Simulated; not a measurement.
# SmS2Rb, a composed functional: a self-consistent calculation at fixed positions

Program: an electronic-structure code (development build), plane waves with its own PAW datasets. The cell matches entry 4030794 of the Crystallography Open Database, at 1.033 times its volume per atom.

## Input

Lengths are in Å, energies in eV and positions fractional. Keys for the starting density, mixing and convergence are left out.

```yaml
crystal:
  lattice:
    - [2.094329, 3.627482, 0.0]
    - [-2.094329, 3.627482, 0.0]
    - [0.0, -2.418321, 7.710721]
  atoms:
    - { symbol: Sm, position: [0.5, 0.5, 0.5] }
    - { symbol: S, position: [0.2321, 0.2321, 0.6963] }
    - { symbol: S, position: [0.7679, 0.7679, 0.3037] }
    - { symbol: Rb, position: [0.0, 0.0, 0.0] }
kpoints:
  mp_grid: { grid: [5, 5, 3], shift: [0.0, 0.0, 0.0] }
magnetization:
  spin_polarized: false
scf:
  occupations: { method: fermi_dirac }
  lower_state_search: "off"
hamiltonian:
  pseudopotentials: { kind: paw }
  xc: { exchange: { b88: 0.78, rpw86: 0.22 }, correlation: lda }
basis:
  ecutwfc: 420
```

## Result

- Free energy: -13531.3976 eV per cell, -3382.8494 eV per atom (its zero depends on the PAW datasets)
- Energy extrapolated to zero smearing: -13531.2385 eV per cell
- Valence electrons: 37
- k-points at the start of the run: 24
- Spin: not polarised

Electrons near each atom are the smooth valence density's integral over a sphere (radii in Å: Sm 1.40, S 1.32, Rb 1.40). The spheres may overlap, only waves up to 11 Å⁻¹ are summed, and the values aren't ionic charges.

| Atom | Electrons |
|---|---|
| Sm 1 | 13.61 |
| S 2 | 5.39 |
| S 3 | 5.39 |
| Rb 4 | 7.48 |

Long-wave Fourier components of the smooth valence density, as its integral over the cell times exp(-iG·r), in electrons:

| h k l | d, Å | Re | Im |
|---|---|---|---|
| 0 0 1 | 7.711 | -10.1 | 0.00 |
| 0 0 2 | 3.855 | 9.99 | 0.00 |
| 0 1 0 | 3.584 | -4.11 | 0.00 |
| 1 0 0 | 3.584 | -4.11 | 0.00 |
| 1 1 -1 | 3.584 | -4.11 | 0.00 |
| 0 1 -1 | 3.461 | 8.10 | 0.00 |
| 1 0 -1 | 3.461 | 8.10 | 0.00 |
| 1 1 0 | 3.461 | 8.10 | 0.00 |
| 1 1 -2 | 3.073 | 18.4 | 0.00 |
| 0 1 1 | 3.073 | 18.4 | 0.00 |
| 1 0 1 | 3.073 | 18.4 | 0.00 |
| 1 1 1 | 2.855 | -1.70 | 0.00 |
| 0 1 -2 | 2.855 | -1.70 | 0.00 |
| 1 0 -2 | 2.855 | -1.70 | 0.00 |

A later search on this cell and these settings reached a state 12 meV per atom lower, so the state above isn't the ground state.
